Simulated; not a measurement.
# F11NaV2Ag, PBE: a self-consistent calculation at fixed positions

Program: an electronic-structure code (development build), plane waves with its own PAW datasets. The cell is a known structure type with other elements put in, at an estimated volume. It was generated, and needn't be a real material.

## Input

Lengths are in Å, energies in eV and positions fractional. Keys for the starting density, mixing and convergence are left out.

```yaml
crystal:
  lattice:
    - [7.810872, 0.0, 0.0]
    - [-0.657278, 5.663357, 0.0]
    - [-2.145524, -1.884442, 5.086659]
  atoms:
    - { symbol: F, position: [0.3462, 0.7313, 0.6012] }
    - { symbol: F, position: [0.6538, 0.2687, 0.3988] }
    - { symbol: F, position: [0.0108, 0.3366, 0.3448] }
    - { symbol: F, position: [0.9892, 0.6634, 0.6552] }
    - { symbol: Na, position: [0.0, 0.0, 0.0] }
    - { symbol: F, position: [0.5, 0.5, 0.0] }
    - { symbol: F, position: [0.3136, 0.222, 0.519] }
    - { symbol: F, position: [0.6864, 0.778, 0.481] }
    - { symbol: V, position: [0.2311, 0.5042, 0.7359] }
    - { symbol: V, position: [0.7689, 0.4958, 0.2641] }
    - { symbol: F, position: [0.1106, 0.2627, 0.8416] }
    - { symbol: F, position: [0.8894, 0.7373, 0.1584] }
    - { symbol: F, position: [0.7144, 0.204, 0.9431] }
    - { symbol: F, position: [0.2856, 0.796, 0.0569] }
    - { symbol: Ag, position: [0.5, 0.0, 0.5] }
kpoints:
  mp_grid: { grid: [3, 4, 4], shift: [0.0, 0.5, 0.0] }
magnetization:
  spin_polarized: false
scf:
  occupations: { method: fermi_dirac, width: 0.0158 }
  lower_state_search: "off"
hamiltonian:
  pseudopotentials: { kind: paw }
  xc: pbe
basis:
  ecutwfc: 420
```

## Result

- Free energy: -23798.0381 eV per cell, -1586.5359 eV per atom (its zero depends on the PAW datasets)
- Energy extrapolated to zero smearing: -23798.0319 eV per cell
- Valence electrons: 131
- k-points at the start of the run: 24
- Spin: not polarised

Electrons near each atom are the smooth valence density's integral over a sphere (radii in Å: F 0.96, Na 1.40, V 1.40, Ag 1.40). The spheres may overlap, only waves up to 11 Å⁻¹ are summed, and the values aren't ionic charges.

| Atom | Electrons |
|---|---|
| F 1 | 6.64 |
| F 2 | 6.64 |
| F 3 | 6.65 |
| F 4 | 6.65 |
| Na 5 | 8.33 |
| F 6 | 6.65 |
| F 7 | 6.66 |
| F 8 | 6.66 |
| V 9 | 12.20 |
| V 10 | 12.20 |
| F 11 | 6.63 |
| F 12 | 6.63 |
| F 13 | 6.63 |
| F 14 | 6.63 |
| Ag 15 | 18.02 |

Long-wave Fourier components of the smooth valence density, as its integral over the cell times exp(-iG·r), in electrons:

| h k l | d, Å | Re | Im |
|---|---|---|---|
| 1 0 0 | 7.044 | -5.20 | 0.00 |
| 1 0 -1 | 5.315 | -6.76 | 0.00 |
| 0 1 0 | 5.311 | -6.90 | 0.00 |
| 0 0 1 | 5.087 | -15.0 | 0.00 |
| 1 -1 0 | 4.846 | -14.8 | 0.00 |
| 0 1 -1 | 4.546 | -6.38 | 0.00 |
| 1 1 -1 | 4.146 | 60.1 | 0.00 |
| 1 1 0 | 3.817 | -8.79 | 0.00 |
| 2 0 -1 | 3.715 | -10.4 | 0.00 |
| 1 -1 1 | 3.560 | -0.93 | 0.00 |
| 2 0 0 | 3.522 | 0.41 | 0.00 |
| 1 0 1 | 3.488 | 46.5 | 0.00 |
| 1 -1 -1 | 3.460 | 40.5 | 0.00 |
| 2 -1 0 | 3.333 | 41.1 | 0.00 |

This state isn't known to be the ground state.
